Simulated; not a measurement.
# As4Ti5Pt4, r2SCAN: a self-consistent calculation at fixed positions

Program: an electronic-structure code (development build), plane waves with its own PAW datasets. The cell is a known structure type with other elements put in, at an estimated volume. It was generated, and needn't be a real material.

## Input

Lengths are in Å, energies in eV and positions fractional. Keys for the starting density, mixing and convergence are left out.

```yaml
crystal:
  lattice:
    - [0.0, 0.0, 3.73914]
    - [5.157116, -5.157116, 1.86957]
    - [5.157116, 5.157116, -1.86957]
  atoms:
    - { symbol: As, position: [0.24482, 0.82177, 0.31141] }
    - { symbol: As, position: [0.06659, 0.68859, 0.82177] }
    - { symbol: As, position: [0.75518, 0.17823, 0.68859] }
    - { symbol: As, position: [0.93341, 0.31141, 0.17823] }
    - { symbol: Ti, position: [0.38055, 0.92917, 0.69027] }
    - { symbol: Ti, position: [0.30972, 0.30973, 0.92917] }
    - { symbol: Ti, position: [0.61945, 0.07083, 0.30973] }
    - { symbol: Ti, position: [0.69028, 0.69027, 0.07083] }
    - { symbol: Pt, position: [0.11028, 0.29519, 0.51575] }
    - { symbol: Pt, position: [0.40547, 0.48425, 0.29519] }
    - { symbol: Pt, position: [0.88972, 0.70481, 0.48425] }
    - { symbol: Pt, position: [0.59453, 0.51575, 0.70481] }
    - { symbol: Ti, position: [0.0, 0.0, 0.0] }
kpoints:
  mp_grid: { grid: [5, 3, 3], shift: [0.0, 0.5, 0.5] }
magnetization:
  spin_polarized: false
scf:
  occupations: { method: fermi_dirac }
  lower_state_search: "off"
hamiltonian:
  pseudopotentials: { kind: paw }
  xc: r2scan
basis:
  ecutwfc: 500
```

## Result

- Free energy: -82137.0131 eV per cell, -6318.2318 eV per atom (its zero depends on the PAW datasets)
- Energy extrapolated to zero smearing: -82136.8871 eV per cell
- Valence electrons: 192
- k-points at the start of the run: 23
- Spin: not polarised

Electrons near each atom are the smooth valence density's integral over a sphere (radii in Å: As 1.40, Ti 1.40, Pt 1.40). The spheres may overlap, only waves up to 11 Å⁻¹ are summed, and the values aren't ionic charges.

| Atom | Electrons |
|---|---|
| As 1 | 14.78 |
| As 2 | 14.78 |
| As 3 | 14.78 |
| As 4 | 14.78 |
| Ti 5 | 10.90 |
| Ti 6 | 10.90 |
| Ti 7 | 10.90 |
| Ti 8 | 10.90 |
| Pt 9 | 17.37 |
| Pt 10 | 17.37 |
| Pt 11 | 17.37 |
| Pt 12 | 17.37 |
| Ti 13 | 11.04 |

Long-wave Fourier components of the smooth valence density, as its integral over the cell times exp(-iG·r), in electrons:

| h k l | d, Å | Re | Im |
|---|---|---|---|
| 0 0 1 | 7.293 | -17.7 | 0.00 |
| 0 1 0 | 7.293 | -17.7 | 0.00 |
| 0 1 -1 | 5.157 | 5.23 | 0.00 |
| 0 1 1 | 5.157 | 5.22 | 0.00 |
| 0 0 2 | 3.647 | -19.8 | 0.00 |
| 0 2 0 | 3.647 | -19.8 | 0.00 |
| 1 0 0 | 3.515 | 9.66 | 0.00 |
| 1 0 -1 | 3.515 | 9.66 | 0.00 |
| 1 1 -1 | 3.515 | 9.66 | 0.00 |
| 1 1 0 | 3.515 | 9.66 | 0.00 |
| 0 1 -2 | 3.262 | 21.7 | 0.00 |
| 0 1 2 | 3.262 | -10.6 | 0.00 |
| 0 2 1 | 3.262 | 21.7 | 0.00 |
| 0 2 -1 | 3.262 | -10.6 | 0.00 |

This state isn't known to be the ground state.
